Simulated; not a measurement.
# Co2Sb2S2, ωPBEh: a self-consistent calculation at fixed positions

Program: an electronic-structure code (development build), plane waves with its own PAW datasets. The cell is strained, with displaced atoms. It was generated, and needn't be a real material.

## Input

Lengths are in Å, energies in eV and positions fractional. Keys for the starting density, mixing and convergence are left out.

```yaml
crystal:
  lattice:
    - [5.046743, -0.016165, -0.079991]
    - [-0.019413, 5.966174, -0.028247]
    - [-0.059226, -0.017416, 3.737242]
  atoms:
    - { symbol: Co, position: [0.272571, 0.978414, 0.028053], spin: 3.0 }
    - { symbol: Co, position: [0.721534, 0.493522, 0.532136], spin: 3.0 }
    - { symbol: Sb, position: [0.03664, 0.370586, 0.002054], spin: 0.0 }
    - { symbol: Sb, position: [0.965863, 0.868662, 0.50523], spin: 0.0 }
    - { symbol: S, position: [0.444459, 0.639772, 0.987677], spin: 0.0 }
    - { symbol: S, position: [0.5319, 0.146452, 0.493278], spin: 0.0 }
kpoints:
  mp_grid: { grid: [4, 3, 5], shift: [0, 0, 0] }
magnetization:
  spin_polarized: true
scf:
  occupations: { method: fermi_dirac }
hamiltonian:
  pseudopotentials: { kind: paw }
  xc: wpbeh
basis:
  ecutwfc: 420
```

## Result

- Free energy: -25028.0219 eV per cell, -4171.3370 eV per atom (its zero depends on the PAW datasets)
- Energy extrapolated to zero smearing: -25028.0063 eV per cell
- Valence electrons: 76
- k-points at the start of the run: 31
- Spin: collinear
- Total spin moment of the cell: about 0.1 μB

Electrons near each atom are the smooth valence density's integral over a sphere (radii in Å: Co 1.39, Sb 1.40, S 1.32). The spheres may overlap, only waves up to 11 Å⁻¹ are summed, and the values aren't ionic charges. The spin moments are the program's own, from other spheres that don't overlap.

| Atom | Electrons | Spin moment, μB |
|---|---|---|
| Co 1 | 16.94 | -0.76 |
| Co 2 | 16.85 | 0.96 |
| Sb 3 | 13.09 | -0.07 |
| Sb 4 | 13.09 | 0.05 |
| S 5 | 5.39 | -0.01 |
| S 6 | 5.33 | 0.00 |

Long-wave Fourier components of the smooth valence density, as its integral over the cell times exp(-iG·r), in electrons:

| h k l | d, Å | Re | Im |
|---|---|---|---|
| 0 1 0 | 5.966 | -0.40 | 1.46 |
| 1 0 0 | 5.045 | 10.1 | -0.90 |
| 1 -1 0 | 3.865 | -0.10 | -23.4 |
| 1 1 0 | 3.840 | 1.06 | -23.1 |
| 0 0 1 | 3.736 | 0.06 | 0.69 |
| 0 1 -1 | 3.180 | 9.42 | -2.00 |
| 0 1 1 | 3.153 | 9.13 | -11.6 |
| 1 0 -1 | 3.049 | 5.30 | -30.1 |
| 0 2 0 | 2.983 | 22.4 | 16.9 |
| 1 0 1 | 2.958 | -4.16 | -29.6 |
| 1 1 -1 | 2.719 | -10.7 | -15.7 |
| 1 -1 -1 | 2.711 | -13.5 | 14.0 |
| 1 -1 1 | 2.662 | -12.5 | 16.2 |
| 1 1 1 | 2.638 | -10.3 | -13.3 |

This state isn't known to be the ground state. A hybrid can settle in a wrong state on a partly filled d or f shell, so these values are doubtful.
